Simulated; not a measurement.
# Mg7F16, r2SCAN: a self-consistent calculation at fixed positions

Program: an electronic-structure code (development build), plane waves with its own PAW datasets. The cell is a crystal's, with a point defect. It was generated, and needn't be a real material.

## Input

Lengths are in Å, energies in eV and positions fractional. Keys for the starting density, mixing and convergence are left out.

```yaml
crystal:
  lattice:
    - [4.62388702, 4.62388702, 0.0]
    - [-4.62388702, 4.62388702, 0.0]
    - [0.0, 0.0, 6.10353087]
  atoms:
    - { symbol: Mg, position: [0.0, 0.0, 0.5] }
    - { symbol: Mg, position: [0.5, 0.5, 0.0] }
    - { symbol: Mg, position: [0.5, 0.5, 0.5] }
    - { symbol: Mg, position: [0.5, 0.0, 0.25] }
    - { symbol: Mg, position: [0.5, 0.0, 0.75] }
    - { symbol: Mg, position: [0.0, 0.5, 0.25] }
    - { symbol: Mg, position: [0.0, 0.5, 0.75] }
    - { symbol: F, position: [0.304, 0.0, 0.0], spin: 0.1667 }
    - { symbol: F, position: [0.304, 0.0, 0.5] }
    - { symbol: F, position: [0.804, 0.5, 0.0] }
    - { symbol: F, position: [0.804, 0.5, 0.5] }
    - { symbol: F, position: [0.696, 0.0, 0.0], spin: 0.1667 }
    - { symbol: F, position: [0.696, 0.0, 0.5] }
    - { symbol: F, position: [0.196, 0.5, 0.0] }
    - { symbol: F, position: [0.196, 0.5, 0.5] }
    - { symbol: F, position: [0.5, 0.696, 0.25] }
    - { symbol: F, position: [0.5, 0.696, 0.75] }
    - { symbol: F, position: [0.0, 0.196, 0.25], spin: 0.1667 }
    - { symbol: F, position: [0.0, 0.196, 0.75], spin: 0.1667 }
    - { symbol: F, position: [0.5, 0.304, 0.25] }
    - { symbol: F, position: [0.5, 0.304, 0.75] }
    - { symbol: F, position: [0.0, 0.804, 0.25], spin: 0.1667 }
    - { symbol: F, position: [0.0, 0.804, 0.75], spin: 0.1667 }
kpoints:
  mp_grid: { grid: [3, 3, 3], shift: [0.0, 0.0, 0.0] }
magnetization:
  spin_polarized: true
scf:
  occupations: { method: fermi_dirac, width: 0.0127 }
hamiltonian:
  pseudopotentials: { kind: paw }
  xc: r2scan
basis:
  ecutwfc: 500
total_charge: -1
```

## Result

- Free energy: -26470.8150 eV per cell, -1150.9050 eV per atom (its zero depends on the PAW datasets)
- Energy extrapolated to zero smearing: -26470.8125 eV per cell
- Valence electrons: 183
- k-points at the start of the run: 8
- Spin: collinear
- Total spin moment of the cell: about 1.0 μB

Electrons near each atom are the smooth valence density's integral over a sphere (radii in Å: Mg 1.40, F 0.96). The spheres may overlap, only waves up to 11 Å⁻¹ are summed, and the values aren't ionic charges. The spin moments are the program's own, from other spheres that don't overlap.

| Atom | Electrons | Spin moment, μB |
|---|---|---|
| Mg 1 | 9.85 | 0.00 |
| Mg 2 | 9.87 | 0.00 |
| Mg 3 | 9.87 | 0.00 |
| Mg 4 | 9.87 | 0.00 |
| Mg 5 | 9.87 | 0.00 |
| Mg 6 | 9.88 | 0.00 |
| Mg 7 | 9.88 | 0.00 |
| F 8 | 6.68 | 0.21 |
| F 9 | 6.81 | 0.00 |
| F 10 | 6.81 | 0.00 |
| F 11 | 6.81 | 0.01 |
| F 12 | 6.68 | 0.21 |
| F 13 | 6.81 | 0.00 |
| F 14 | 6.81 | 0.00 |
| F 15 | 6.81 | 0.01 |
| F 16 | 6.82 | 0.00 |
| F 17 | 6.82 | 0.00 |
| F 18 | 6.72 | 0.14 |
| F 19 | 6.72 | 0.14 |
| F 20 | 6.82 | 0.00 |
| F 21 | 6.82 | 0.00 |
| F 22 | 6.72 | 0.14 |
| F 23 | 6.72 | 0.14 |

Long-wave Fourier components of the smooth valence density, as its integral over the cell times exp(-iG·r), in electrons:

| h k l | d, Å | Re | Im |
|---|---|---|---|
| 0 1 0 | 6.539 | -8.76 | 0.00 |
| 1 0 0 | 6.539 | -8.65 | 0.00 |
| 0 0 1 | 6.104 | -8.67 | 0.00 |
| 1 1 0 | 4.624 | -8.14 | 0.00 |
| 1 -1 0 | 4.624 | -8.14 | 0.00 |
| 0 1 1 | 4.462 | -8.12 | 0.00 |
| 0 1 -1 | 4.462 | -8.12 | 0.00 |
| 1 0 1 | 4.462 | -8.05 | 0.00 |
| 1 0 -1 | 4.462 | -8.05 | 0.00 |
| 1 1 1 | 3.686 | -7.61 | 0.00 |
| 1 1 -1 | 3.686 | -7.61 | 0.00 |
| 1 -1 1 | 3.686 | -7.61 | 0.00 |
| 1 -1 -1 | 3.686 | -7.61 | 0.00 |
| 0 2 0 | 3.270 | 61.2 | 0.00 |

This state isn't known to be the ground state.
